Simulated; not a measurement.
# NH3, HSE06: a self-consistent calculation at fixed positions

Program: an electronic-structure code (development build), plane waves with its own PAW datasets. The system is an isolated atom, molecule or cluster in a periodic box.

## Input

Lengths are in Å, energies in eV and positions fractional. Keys for the starting density, mixing and convergence are left out.

```yaml
crystal:
  lattice:
    - [12.6506, 0.0, 0.0]
    - [0.0, 12.474554, 0.0]
    - [0.0, 0.0, 12.804444]
  atoms:
    - { symbol: "N", position: [0.473735882, 0.517348304, 0.515329573] }
    - { symbol: H, position: [0.548799655, 0.542432136, 0.508739662] }
    - { symbol: H, position: [0.451200345, 0.516147502, 0.445779224] }
    - { symbol: H, position: [0.463010526, 0.457567864, 0.554220776] }
kpoints:
  mp_grid: { grid: [1, 1, 1], shift: [0, 0, 0] }
magnetization:
  spin_polarized: false
scf:
  occupations: { method: gaussian, width: 0.1509 }
hamiltonian:
  pseudopotentials: { kind: paw }
  xc: hse06
basis:
  ecutwfc: 420
```

## Result

- Free energy: -432.1306 eV per cell, -108.0327 eV per atom (its zero depends on the PAW datasets)
- Valence electrons: 8
- k-points at the start of the run: 1
- Spin: not polarised

Electrons near each atom are the smooth valence density's integral over a sphere (radii in Å: N 1.02, H 0.66). The spheres may overlap, only waves up to 11 Å⁻¹ are summed, and the values aren't ionic charges.

| Atom | Electrons |
|---|---|
| N 1 | 5.68 |
| H 2 | 0.99 |
| H 3 | 1.14 |
| H 4 | 1.19 |

Long-wave Fourier components of the smooth valence density, as its integral over the cell times exp(-iG·r), in electrons:

| h k l | d, Å | Re | Im |
|---|---|---|---|
| 0 0 1 | 12.804 | -7.70 | 0.58 |
| 1 0 0 | 12.651 | -7.63 | -1.09 |
| 0 1 0 | 12.475 | -7.69 | 0.71 |
| 1 0 1 | 8.999 | 7.41 | 0.48 |
| 1 0 -1 | 8.999 | 7.27 | 1.60 |
| 0 1 1 | 8.935 | 7.38 | -1.24 |
| 0 1 -1 | 8.935 | 7.41 | -0.13 |
| 1 1 0 | 8.882 | 7.39 | 0.39 |
| 1 -1 0 | 8.882 | 7.28 | 1.72 |
| 1 1 1 | 7.298 | -7.17 | 0.17 |
| 1 1 -1 | 7.298 | -7.06 | -0.88 |
| 1 -1 1 | 7.298 | -7.09 | -1.11 |
| 1 -1 -1 | 7.298 | -6.93 | -2.19 |
| 0 0 2 | 6.402 | 6.85 | -1.07 |

This state isn't known to be the ground state.
